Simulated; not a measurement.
# Al4O8H4, r2SCAN: a self-consistent calculation at fixed positions

Program: an electronic-structure code (development build), plane waves with its own PAW datasets. The cell is strained, with displaced atoms. It was generated, and needn't be a real material.

## Input

Lengths are in Å, energies in eV and positions fractional. Keys for the starting density, mixing and convergence are left out.

```yaml
crystal:
  lattice:
    - [4.316741, -0.119542, 0.132531]
    - [-0.256032, 9.16459, -0.048875]
    - [0.085686, -0.014754, 2.817305]
  atoms:
    - { symbol: Al, position: [0.046721, 0.854036, 0.734951] }
    - { symbol: Al, position: [0.952263, 0.141117, 0.244173] }
    - { symbol: Al, position: [0.552263, 0.644368, 0.247817] }
    - { symbol: Al, position: [0.458236, 0.355949, 0.748565] }
    - { symbol: O, position: [0.710286, 0.200897, 0.746892] }
    - { symbol: O, position: [0.285237, 0.801599, 0.238569] }
    - { symbol: O, position: [0.213253, 0.297571, 0.248372] }
    - { symbol: O, position: [0.78445, 0.699014, 0.770637] }
    - { symbol: O, position: [0.195455, 0.052722, 0.753519] }
    - { symbol: O, position: [0.799067, 0.943471, 0.256403] }
    - { symbol: O, position: [0.695642, 0.444353, 0.250302] }
    - { symbol: O, position: [0.304993, 0.554516, 0.753876] }
    - { symbol: H, position: [0.416402, 0.087922, 0.754491] }
    - { symbol: H, position: [0.595559, 0.911954, 0.254514] }
    - { symbol: H, position: [0.914168, 0.40962, 0.247923] }
    - { symbol: H, position: [0.08861, 0.587938, 0.743193] }
kpoints:
  mp_grid: { grid: [4, 2, 6], shift: [0.0, 0.0, 0.5] }
magnetization:
  spin_polarized: false
scf:
  occupations: { method: gaussian, width: 0.0663 }
  lower_state_search: "off"
hamiltonian:
  pseudopotentials: { kind: paw }
  xc: r2scan
basis:
  ecutwfc: 500
```

## Result

- Free energy: -6792.1967 eV per cell, -424.5123 eV per atom (its zero depends on the PAW datasets)
- Energy extrapolated to zero smearing: -6792.1967 eV per cell
- Valence electrons: 64
- k-points at the start of the run: 24
- Spin: not polarised

Electrons near each atom are the smooth valence density's integral over a sphere (radii in Å: Al 1.40, O 0.95, H 0.66). The spheres may overlap, only waves up to 11 Å⁻¹ are summed, and the values aren't ionic charges.

| Atom | Electrons |
|---|---|
| Al 1 | 4.39 |
| Al 2 | 4.29 |
| Al 3 | 4.36 |
| Al 4 | 4.32 |
| O 5 | 5.95 |
| O 6 | 5.96 |
| O 7 | 5.99 |
| O 8 | 6.03 |
| O 9 | 6.07 |
| O 10 | 6.13 |
| O 11 | 6.05 |
| O 12 | 6.05 |
| H 13 | 1.02 |
| H 14 | 1.24 |
| H 15 | 0.95 |
| H 16 | 0.98 |

Long-wave Fourier components of the smooth valence density, as the integral over the cell of the density times exp(-iG·r), in electrons:

| h k l | d, Å | Re | Im |
|---|---|---|---|
| 0 1 0 | 9.154 | 0.14 | 0.06 |
| 0 2 0 | 4.577 | -1.13 | 0.21 |
| 1 0 0 | 4.306 | -0.29 | 0.13 |
| 1 -1 0 | 3.982 | 5.58 | -0.25 |
| 1 1 0 | 3.816 | 5.27 | -0.08 |
| 1 -2 0 | 3.226 | 0.75 | -0.09 |
| 1 2 0 | 3.053 | -0.90 | -0.06 |
| 0 3 0 | 3.051 | 0.01 | 0.51 |
| 0 0 1 | 2.813 | 0.85 | -0.04 |
| 0 1 -1 | 2.695 | -0.23 | 0.90 |
| 0 1 1 | 2.683 | -0.31 | 0.63 |
| 1 -3 0 | 2.557 | 5.08 | 0.28 |
| 1 3 0 | 2.427 | 5.25 | 0.09 |
| 1 0 1 | 2.423 | 0.45 | -0.28 |

This state isn't known to be the ground state.
